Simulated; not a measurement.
# Ru2Ce2Si2Ag4Y4, PBE: a self-consistent calculation at fixed positions

Program: an electronic-structure code (development build), plane waves with its own PAW datasets. The cell is a stack of two films. It was generated, and needn't be a real material.

## Input

Lengths are in Å, energies in eV and positions fractional. Keys for the starting density, mixing and convergence are left out.

```yaml
crystal:
  lattice:
    - [3.977389, 0.003715, -0.000719]
    - [0.005709, 6.095476, 0.00145]
    - [-0.002617, 0.003435, 14.460268]
  atoms:
    - { symbol: Ru, position: [0.504424, 0.138599, 0.270513] }
    - { symbol: Ru, position: [0.002343, 0.137451, 0.097004] }
    - { symbol: Ce, position: [0.489108, 0.811417, 0.085932] }
    - { symbol: Ce, position: [0.979926, 0.460982, 0.274146] }
    - { symbol: Si, position: [0.501148, 0.304287, 0.094168] }
    - { symbol: Si, position: [0.999794, 0.965131, 0.269852] }
    - { symbol: Ag, position: [0.128994, 0.620415, 0.477403] }
    - { symbol: Ag, position: [0.102238, 0.118133, 0.615552] }
    - { symbol: Ag, position: [0.119813, 0.610094, 0.761085] }
    - { symbol: Ag, position: [0.112535, 0.120245, 0.899252] }
    - { symbol: "Y", position: [0.618424, 0.126731, 0.476033] }
    - { symbol: "Y", position: [0.629112, 0.624815, 0.624351] }
    - { symbol: "Y", position: [0.626372, 0.116154, 0.763781] }
    - { symbol: "Y", position: [0.609149, 0.615127, 0.901169] }
kpoints:
  mp_grid: { grid: [5, 3, 2], shift: [0.0, 0.5, 0.0] }
magnetization:
  spin_polarized: false
scf:
  occupations: { method: fermi_dirac }
  lower_state_search: "off"
hamiltonian:
  pseudopotentials: { kind: paw }
  xc: pbe
basis:
  ecutwfc: 420
```

## Result

- Free energy: -71937.3649 eV per cell, -5138.3832 eV per atom (its zero depends on the PAW datasets)
- Energy extrapolated to zero smearing: -71937.0286 eV per cell
- Valence electrons: 184
- k-points at the start of the run: 16
- Spin: not polarised

Electrons near each atom are the smooth valence density's integral over a sphere (radii in Å: Ru 1.40, Ce 1.40, Si 1.40, Ag 1.40, Y 1.40). The spheres may overlap, only waves up to 11 Å⁻¹ are summed, and the values aren't ionic charges.

| Atom | Electrons |
|---|---|
| Ru 1 | 15.47 |
| Ru 2 | 15.46 |
| Ce 3 | 9.47 |
| Ce 4 | 9.40 |
| Si 5 | 3.78 |
| Si 6 | 3.72 |
| Ag 7 | 18.02 |
| Ag 8 | 18.14 |
| Ag 9 | 18.17 |
| Ag 10 | 18.05 |
| Y 11 | 8.77 |
| Y 12 | 8.86 |
| Y 13 | 8.87 |
| Y 14 | 8.88 |

Long-wave Fourier components of the smooth valence density, as its integral over the cell times exp(-iG·r), in electrons:

| h k l | d, Å | Re | Im |
|---|---|---|---|
| 0 0 1 | 14.460 | -2.91 | 14.3 |
| 0 0 2 | 7.230 | -6.18 | -7.39 |
| 0 1 0 | 6.096 | 14.0 | -18.1 |
| 0 1 1 | 5.618 | 2.01 | -15.5 |
| 0 1 -1 | 5.616 | 27.5 | -0.13 |
| 0 0 3 | 4.820 | -14.6 | 6.65 |
| 0 1 2 | 4.661 | 0.67 | -4.75 |
| 0 1 -2 | 4.659 | 7.88 | 19.6 |
| 1 0 0 | 3.977 | 24.5 | -20.3 |
| 1 0 -1 | 3.835 | -13.6 | -10.7 |
| 1 0 1 | 3.835 | 8.21 | 18.7 |
| 0 1 3 | 3.782 | 28.3 | 5.77 |
| 0 1 -3 | 3.780 | -15.5 | -21.2 |
| 0 0 4 | 3.615 | 3.08 | -9.83 |

This state isn't known to be the ground state.
